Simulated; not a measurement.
# Sn3NiSr, PBE: a self-consistent calculation at fixed positions

Program: an electronic-structure code (development build), plane waves with its own PAW datasets. The cell matches entry 1523462 of the Crystallography Open Database, at 1.028 times its volume per atom.

## Input

Lengths are in Å, energies in eV and positions fractional. Keys for the starting density, mixing and convergence are left out.

```yaml
crystal:
  lattice:
    - [0.0, 4.784457, 0.0]
    - [4.784457, 0.0, 0.0]
    - [2.392229, 2.392229, -5.491023]
  atoms:
    - { symbol: Sn, position: [0.75, 0.25, 0.5] }
    - { symbol: Sn, position: [0.25, 0.75, 0.5] }
    - { symbol: Sn, position: [0.429, 0.429, 0.142] }
    - { symbol: Ni, position: [0.659, 0.659, 0.682] }
    - { symbol: Sr, position: [0.0, 0.0, 0.0] }
kpoints:
  mp_grid: { grid: [4, 4, 4], shift: [0.0, 0.0, 0.5] }
magnetization:
  spin_polarized: false
scf:
  occupations: { method: fermi_dirac }
  lower_state_search: "off"
hamiltonian:
  pseudopotentials: { kind: paw }
  xc: pbe
basis:
  ecutwfc: 420
```

## Result

- Free energy: -27458.8411 eV per cell, -5491.7682 eV per atom (its zero depends on the PAW datasets)
- Energy extrapolated to zero smearing: -27458.8210 eV per cell
- Valence electrons: 70
- k-points at the start of the run: 11
- Spin: not polarised

Electrons near each atom are the smooth valence density's integral over a sphere (radii in Å: Sn 1.40, Ni 1.38, Sr 1.40). The spheres may overlap, only waves up to 11 Å⁻¹ are summed, and the values aren't ionic charges.

| Atom | Electrons |
|---|---|
| Sn 1 | 12.28 |
| Sn 2 | 12.28 |
| Sn 3 | 12.32 |
| Ni 4 | 17.70 |
| Sr 5 | 8.03 |

Long-wave Fourier components of the smooth valence density, as its integral over the cell times exp(-iG·r), in electrons:

| h k l | d, Å | Re | Im |
|---|---|---|---|
| 0 0 1 | 5.491 | -15.2 | 5.94 |
| 0 1 0 | 4.386 | -11.5 | 8.67 |
| 0 1 1 | 4.386 | -11.5 | -8.67 |
| 1 0 0 | 4.386 | -11.5 | 8.67 |
| 1 0 1 | 4.386 | -11.5 | -8.67 |
| 1 1 1 | 3.383 | 10.6 | 0.00 |
| 1 -1 0 | 3.383 | 10.6 | 0.00 |
| 0 1 2 | 2.907 | 15.9 | 5.78 |
| 1 0 2 | 2.907 | 15.9 | 5.78 |
| 0 1 -1 | 2.907 | 15.9 | -5.78 |
| 1 0 -1 | 2.907 | 15.9 | -5.78 |
| 1 1 2 | 2.880 | 19.4 | 6.04 |
| 1 -1 1 | 2.880 | 19.4 | 6.04 |
| 1 -1 -1 | 2.880 | 19.4 | -6.04 |

This state isn't known to be the ground state.
